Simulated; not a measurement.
# Lu2Si2Au2, PBE: a self-consistent calculation at fixed positions

Program: an electronic-structure code (development build), plane waves with its own PAW datasets. The cell is strained, with displaced atoms. It was generated, and needn't be a real material.

## Input

Lengths are in Å, energies in eV and positions fractional. Keys for the starting density, mixing and convergence are left out.

```yaml
crystal:
  lattice:
    - [2.116168, 3.628947, 0.013561]
    - [-2.110266, 3.62554, 0.004474]
    - [0.01523, 0.01745, 7.190321]
  atoms:
    - { symbol: Lu, position: [0.991316, 0.011822, 0.003947] }
    - { symbol: Lu, position: [0.004186, 0.994734, 0.511119] }
    - { symbol: Si, position: [0.338826, 0.337917, 0.292861] }
    - { symbol: Si, position: [0.317791, 0.362099, 0.710053] }
    - { symbol: Au, position: [0.674861, 0.672292, 0.225532] }
    - { symbol: Au, position: [0.643952, 0.670796, 0.791338] }
kpoints:
  mp_grid: { grid: [5, 5, 3], shift: [0.0, 0.5, 0.5] }
magnetization:
  spin_polarized: false
scf:
  occupations: { method: fermi_dirac }
  lower_state_search: "off"
hamiltonian:
  pseudopotentials: { kind: paw }
  xc: pbe
basis:
  ecutwfc: 420
```

## Result

- Free energy: -57039.3878 eV per cell, -9506.5646 eV per atom (its zero depends on the PAW datasets)
- Energy extrapolated to zero smearing: -57039.3685 eV per cell
- Valence electrons: 96
- k-points at the start of the run: 38
- Spin: not polarised

Electrons near each atom are the smooth valence density's integral over a sphere (radii in Å: Lu 1.40, Si 1.40, Au 1.40). The spheres may overlap, only waves up to 11 Å⁻¹ are summed, and the values aren't ionic charges.

| Atom | Electrons |
|---|---|
| Lu 1 | 22.97 |
| Lu 2 | 23.00 |
| Si 3 | 3.60 |
| Si 4 | 3.64 |
| Au 5 | 18.17 |
| Au 6 | 18.18 |

Long-wave Fourier components of the smooth valence density, as the integral over the cell of the density times exp(-iG·r), in electrons:

| h k l | d, Å | Re | Im |
|---|---|---|---|
| 0 0 1 | 7.190 | 5.48 | 0.68 |
| 1 0 0 | 3.654 | 21.8 | 20.3 |
| 0 1 0 | 3.649 | 23.1 | 20.4 |
| 1 1 0 | 3.627 | 23.4 | -20.7 |
| 0 0 2 | 3.595 | 10.3 | -0.93 |
| 1 0 1 | 3.266 | -0.83 | 5.46 |
| 0 1 -1 | 3.256 | -2.12 | 2.51 |
| 0 1 1 | 3.253 | -1.90 | 3.84 |
| 1 0 -1 | 3.250 | -4.18 | 7.23 |
| 1 1 1 | 3.245 | -1.08 | -2.51 |
| 1 1 -1 | 3.232 | -2.95 | -8.76 |
| 1 0 2 | 2.571 | 39.8 | -18.5 |
| 0 1 -2 | 2.563 | 41.5 | -11.9 |
| 1 1 2 | 2.560 | 42.1 | 11.4 |

This state isn't known to be the ground state.
